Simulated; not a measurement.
# Mo2Cd2F8, r2SCAN: a self-consistent calculation at fixed positions

Program: an electronic-structure code (development build), plane waves with its own PAW datasets. The cell is a known structure type with other elements put in, at an estimated volume. It was generated, and needn't be a real material.

## Input

Lengths are in Å, energies in eV and positions fractional. Keys for the starting density, mixing and convergence are left out.

```yaml
crystal:
  lattice:
    - [0.0, 5.479213, 0.0]
    - [5.479213, 0.0, 0.0]
    - [2.739607, 2.739607, -5.948921]
  atoms:
    - { symbol: Mo, position: [0.375, 0.125, 0.75] }
    - { symbol: Mo, position: [0.625, 0.875, 0.25] }
    - { symbol: Cd, position: [0.875, 0.625, 0.75] }
    - { symbol: Cd, position: [0.125, 0.375, 0.25] }
    - { symbol: F, position: [0.1331, 0.2821, 0.9158] }
    - { symbol: F, position: [0.7821, 0.9511, 0.4158] }
    - { symbol: F, position: [0.4511, 0.8021, 0.9158] }
    - { symbol: F, position: [0.3021, 0.6331, 0.4158] }
    - { symbol: F, position: [0.8669, 0.7179, 0.0842] }
    - { symbol: F, position: [0.2179, 0.0489, 0.5842] }
    - { symbol: F, position: [0.5489, 0.1979, 0.0842] }
    - { symbol: F, position: [0.6979, 0.3669, 0.5842] }
kpoints:
  mp_grid: { grid: [4, 4, 3], shift: [0.0, 0.0, 0.0] }
magnetization:
  spin_polarized: false
scf:
  occupations: { method: fermi_dirac }
  lower_state_search: "off"
hamiltonian:
  pseudopotentials: { kind: paw }
  xc: r2scan
basis:
  ecutwfc: 500
```

## Result

- Free energy: -32945.3398 eV per cell, -2745.4450 eV per atom (its zero depends on the PAW datasets)
- Energy extrapolated to zero smearing: -32945.1348 eV per cell
- Valence electrons: 124
- k-points at the start of the run: 26
- Spin: not polarised

Electrons near each atom are the smooth valence density's integral over a sphere (radii in Å: Mo 1.40, Cd 1.40, F 0.96). The spheres may overlap, only waves up to 11 Å⁻¹ are summed, and the values aren't ionic charges.

| Atom | Electrons |
|---|---|
| Mo 1 | 13.56 |
| Mo 2 | 13.56 |
| Cd 3 | 18.54 |
| Cd 4 | 18.54 |
| F 5 | 6.78 |
| F 6 | 6.78 |
| F 7 | 6.78 |
| F 8 | 6.78 |
| F 9 | 6.78 |
| F 10 | 6.78 |
| F 11 | 6.78 |
| F 12 | 6.78 |

Long-wave Fourier components of the smooth valence density, as its integral over the cell times exp(-iG·r), in electrons:

| h k l | d, Å | Re | Im |
|---|---|---|---|
| 0 1 1 | 4.977 | -3.56 | 0.00 |
| 0 1 0 | 4.977 | -3.56 | 0.00 |
| 1 0 0 | 4.977 | 3.56 | 0.00 |
| 1 0 1 | 4.977 | -3.56 | 0.00 |
| 1 1 0 | 3.247 | -45.5 | 0.00 |
| 1 1 2 | 3.247 | 45.5 | 0.00 |
| 1 -1 1 | 3.247 | 45.5 | 0.00 |
| 1 -1 -1 | 3.247 | -45.5 | 0.00 |
| 1 0 -1 | 3.213 | 0.67 | 0.00 |
| 0 1 2 | 3.213 | 0.67 | 0.00 |
| 0 1 -1 | 3.213 | 0.67 | 0.00 |
| 1 0 2 | 3.213 | -0.67 | 0.00 |
| 0 0 2 | 2.974 | -20.7 | 0.00 |
| 0 2 1 | 2.740 | 10.4 | 0.00 |

This state isn't known to be the ground state.
